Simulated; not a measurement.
# Rh9Gd3, PBE: a self-consistent calculation at fixed positions

Program: an electronic-structure code (development build), plane waves with its own PAW datasets. The cell is a known structure type with other elements put in, then strained and with its atoms displaced. It was generated, and needn't be a real material.

## Input

Lengths are in Å, energies in eV and positions fractional. Keys for the starting density, mixing and convergence are left out.

```yaml
crystal:
  lattice:
    - [2.658362, 4.609412, 0.00156]
    - [-2.65981, 4.610248, 0.01104]
    - [-2.675026, 1.549072, 8.834053]
  atoms:
    - { symbol: Rh, position: [0.566786, 0.835576, 0.272561] }
    - { symbol: Rh, position: [0.614483, 0.290792, 0.268144] }
    - { symbol: Rh, position: [0.125697, 0.324882, 0.24722] }
    - { symbol: Rh, position: [0.336108, 0.228542, 0.795536] }
    - { symbol: Rh, position: [0.854085, 0.760048, 0.735888] }
    - { symbol: Rh, position: [0.463668, 0.590669, 0.78435] }
    - { symbol: Gd, position: [0.160332, 0.741981, 0.436792] }
    - { symbol: Gd, position: [0.915271, 0.235111, 0.594188] }
    - { symbol: Rh, position: [0.499843, 0.988542, 0.520469] }
    - { symbol: Rh, position: [0.299029, 0.387036, 0.985999] }
    - { symbol: Rh, position: [0.634722, 0.615666, 0.986029] }
    - { symbol: Gd, position: [0.019653, 0.00689, 0.003963] }
kpoints:
  mp_grid: { grid: [4, 4, 2], shift: [0.0, 0.0, 0.0] }
magnetization:
  spin_polarized: false
scf:
  occupations: { method: fermi_dirac }
  lower_state_search: "off"
hamiltonian:
  pseudopotentials: { kind: paw }
  xc: pbe
basis:
  ecutwfc: 420
```

## Result

- Free energy: -85602.2276 eV per cell, -7133.5190 eV per atom (its zero depends on the PAW datasets)
- Energy extrapolated to zero smearing: -85600.9024 eV per cell
- Valence electrons: 207
- k-points at the start of the run: 20
- Spin: not polarised

Electrons near each atom are the smooth valence density's integral over a sphere (radii in Å: Rh 1.40, Gd 1.40). The spheres may overlap, only waves up to 11 Å⁻¹ are summed, and the values aren't ionic charges.

| Atom | Electrons |
|---|---|
| Rh 1 | 16.29 |
| Rh 2 | 16.29 |
| Rh 3 | 16.33 |
| Rh 4 | 16.74 |
| Rh 5 | 16.48 |
| Rh 6 | 16.93 |
| Gd 7 | 15.93 |
| Gd 8 | 15.97 |
| Rh 9 | 16.42 |
| Rh 10 | 16.82 |
| Rh 11 | 16.57 |
| Gd 12 | 15.88 |

Long-wave Fourier components of the smooth valence density, as its integral over the cell times exp(-iG·r), in electrons:

| h k l | d, Å | Re | Im |
|---|---|---|---|
| 0 0 1 | 8.827 | 6.19 | 6.45 |
| 0 1 1 | 4.543 | -32.4 | -11.9 |
| 1 1 0 | 4.539 | -9.10 | -2.22 |
| 1 0 0 | 4.537 | -19.3 | -8.25 |
| 0 0 2 | 4.414 | -8.79 | 14.8 |
| 1 1 1 | 4.357 | 0.23 | 0.16 |
| 1 0 -1 | 4.353 | -5.00 | -8.39 |
| 0 1 0 | 4.345 | -4.04 | -5.53 |
| 0 1 2 | 3.790 | 1.22 | -1.83 |
| 1 1 -1 | 3.778 | 8.87 | -1.11 |
| 1 0 1 | 3.778 | -4.44 | -4.10 |
| 1 1 2 | 3.482 | 10.8 | -4.60 |
| 1 0 -2 | 3.478 | -1.53 | 8.57 |
| 0 1 -1 | 3.469 | -12.9 | -0.99 |

This state isn't known to be the ground state.
